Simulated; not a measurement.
# YbBi, a composed functional +U: a self-consistent calculation at fixed positions

Program: an electronic-structure code (development build), plane waves with its own PAW datasets. The cell is a known structure type with other elements put in, at an estimated volume. It was generated, and needn't be a real material.

## Input

Lengths are in Å, energies in eV and positions fractional. Keys for the starting density, mixing and convergence are left out.

```yaml
crystal:
  lattice:
    - [0.0, 3.05805806, 3.05805806]
    - [3.05805806, 0.0, 3.05805806]
    - [3.05805806, 3.05805806, 0.0]
  atoms:
    - { symbol: Yb, position: [0.0, 0.0, 0.0] }
    - { symbol: Bi, position: [0.5, 0.5, 0.5] }
kpoints:
  mp_grid: { grid: [5, 5, 5], shift: [0.0, 0.0, 0.0] }
magnetization:
  spin_polarized: false
scf:
  occupations: { method: fermi_dirac, width: 0.0397 }
hamiltonian:
  pseudopotentials: { kind: paw }
  xc: { exchange: { pbe: 0.61, b88: 0.39 }, correlation: lda }
  hubbard:
    projectors: all-electron-ortho-atomic
    sites: [{ species: Yb, l: f, u: 4.06, j: 0.56 }]
basis:
  ecutwfc: 420
```

## Result

- Free energy: -26402.8209 eV per cell, -13201.4104 eV per atom (its zero depends on the PAW datasets)
- Energy extrapolated to zero smearing: -26402.8133 eV per cell
- Valence electrons: 39
- k-points at the start of the run: 10
- Spin: not polarised

Electrons near each atom are the smooth valence density's integral over a sphere (radii in Å: Yb 1.40, Bi 1.40). The spheres may overlap, only waves up to 11 Å⁻¹ are summed, and the values aren't ionic charges.

| Atom | Electrons |
|---|---|
| Yb 1 | 22.19 |
| Bi 2 | 13.14 |

Eigenvalues of the Hubbard occupation matrices (for one spin):

- Yb 1 4f: 0.98 0.98 0.98 0.99 0.99 0.99 1.00

Long-wave Fourier components of the smooth valence density, as its integral over the cell times exp(-iG·r), in electrons:

| h k l | d, Å | Re | Im |
|---|---|---|---|
| 0 0 1 | 3.531 | 8.65 | 0.00 |
| 0 1 0 | 3.531 | 8.65 | 0.00 |
| 1 0 0 | 3.531 | 8.65 | 0.00 |
| 1 1 1 | 3.531 | 8.65 | 0.00 |
| 0 1 1 | 3.058 | 24.8 | 0.00 |
| 1 0 1 | 3.058 | 24.8 | 0.00 |
| 1 1 0 | 3.058 | 24.8 | 0.00 |
| 0 1 -1 | 2.162 | 17.9 | 0.00 |
| 1 0 -1 | 2.162 | 17.9 | 0.00 |
| 1 1 2 | 2.162 | 17.9 | 0.00 |
| 1 2 1 | 2.162 | 17.9 | 0.00 |
| 1 -1 0 | 2.162 | 17.9 | 0.00 |
| 2 1 1 | 2.162 | 17.9 | 0.00 |
| 0 1 2 | 1.844 | 7.30 | 0.00 |

This state isn't known to be the ground state.
